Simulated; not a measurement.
# Er4Cu4, PBE: a self-consistent calculation at fixed positions

Program: an electronic-structure code (development build), plane waves with its own PAW datasets. The cell is a known structure type with other elements put in, then strained and with its atoms displaced. It was generated, and needn't be a real material.

## Input

Lengths are in Å, energies in eV and positions fractional. Keys for the starting density, mixing and convergence are left out.

```yaml
crystal:
  lattice:
    - [7.045546, -0.027918, -0.192838]
    - [-0.016445, 4.118689, -0.064466]
    - [-0.168006, -0.09535, 6.027359]
  atoms:
    - { symbol: Er, position: [0.175362, 0.250702, 0.150046] }
    - { symbol: Er, position: [0.324675, 0.740275, 0.638526] }
    - { symbol: Er, position: [0.668543, 0.245914, 0.36636] }
    - { symbol: Er, position: [0.827785, 0.745709, 0.860983] }
    - { symbol: Cu, position: [0.039036, 0.247855, 0.620149] }
    - { symbol: Cu, position: [0.455308, 0.735207, 0.087549] }
    - { symbol: Cu, position: [0.548755, 0.2644, 0.913602] }
    - { symbol: Cu, position: [0.967012, 0.74972, 0.385173] }
kpoints:
  mp_grid: { grid: [3, 5, 3], shift: [0.0, 0.5, 0.0] }
magnetization:
  spin_polarized: false
scf:
  occupations: { method: fermi_dirac }
  lower_state_search: "off"
hamiltonian:
  pseudopotentials: { kind: paw }
  xc: pbe
basis:
  ecutwfc: 420
```

## Result

- Free energy: -74846.7668 eV per cell, -9355.8458 eV per atom (its zero depends on the PAW datasets)
- Energy extrapolated to zero smearing: -74845.6528 eV per cell
- Valence electrons: 164
- k-points at the start of the run: 23
- Spin: not polarised

Electrons near each atom are the smooth valence density's integral over a sphere (radii in Å: Er 1.40, Cu 1.40). The spheres may overlap, only waves up to 11 Å⁻¹ are summed, and the values aren't ionic charges.

| Atom | Electrons |
|---|---|
| Er 1 | 19.99 |
| Er 2 | 20.01 |
| Er 3 | 19.99 |
| Er 4 | 19.99 |
| Cu 5 | 18.57 |
| Cu 6 | 18.63 |
| Cu 7 | 18.63 |
| Cu 8 | 18.56 |

Long-wave Fourier components of the smooth valence density, as the integral over the cell of the density times exp(-iG·r), in electrons:

| h k l | d, Å | Re | Im |
|---|---|---|---|
| 1 0 0 | 7.037 | 0.21 | -0.82 |
| 0 0 1 | 6.018 | 2.47 | -0.11 |
| 1 0 -1 | 4.704 | -29.5 | 0.69 |
| 1 0 1 | 4.454 | -31.6 | 2.08 |
| 0 1 0 | 4.117 | -3.97 | -0.03 |
| 1 -1 0 | 3.568 | 1.12 | -0.08 |
| 1 1 0 | 3.539 | 4.72 | 1.74 |
| 2 0 0 | 3.519 | 17.7 | -2.13 |
| 0 1 -1 | 3.450 | 9.34 | 1.95 |
| 0 1 1 | 3.349 | -14.0 | -0.29 |
| 1 1 -1 | 3.127 | -24.4 | -2.69 |
| 2 0 -1 | 3.114 | 22.3 | 2.18 |
| 1 -1 -1 | 3.070 | 27.0 | -0.06 |
| 1 -1 1 | 3.068 | 18.8 | -0.86 |

This state isn't known to be the ground state. Spin polarisation was switched off, and a magnetic state may lie much lower.
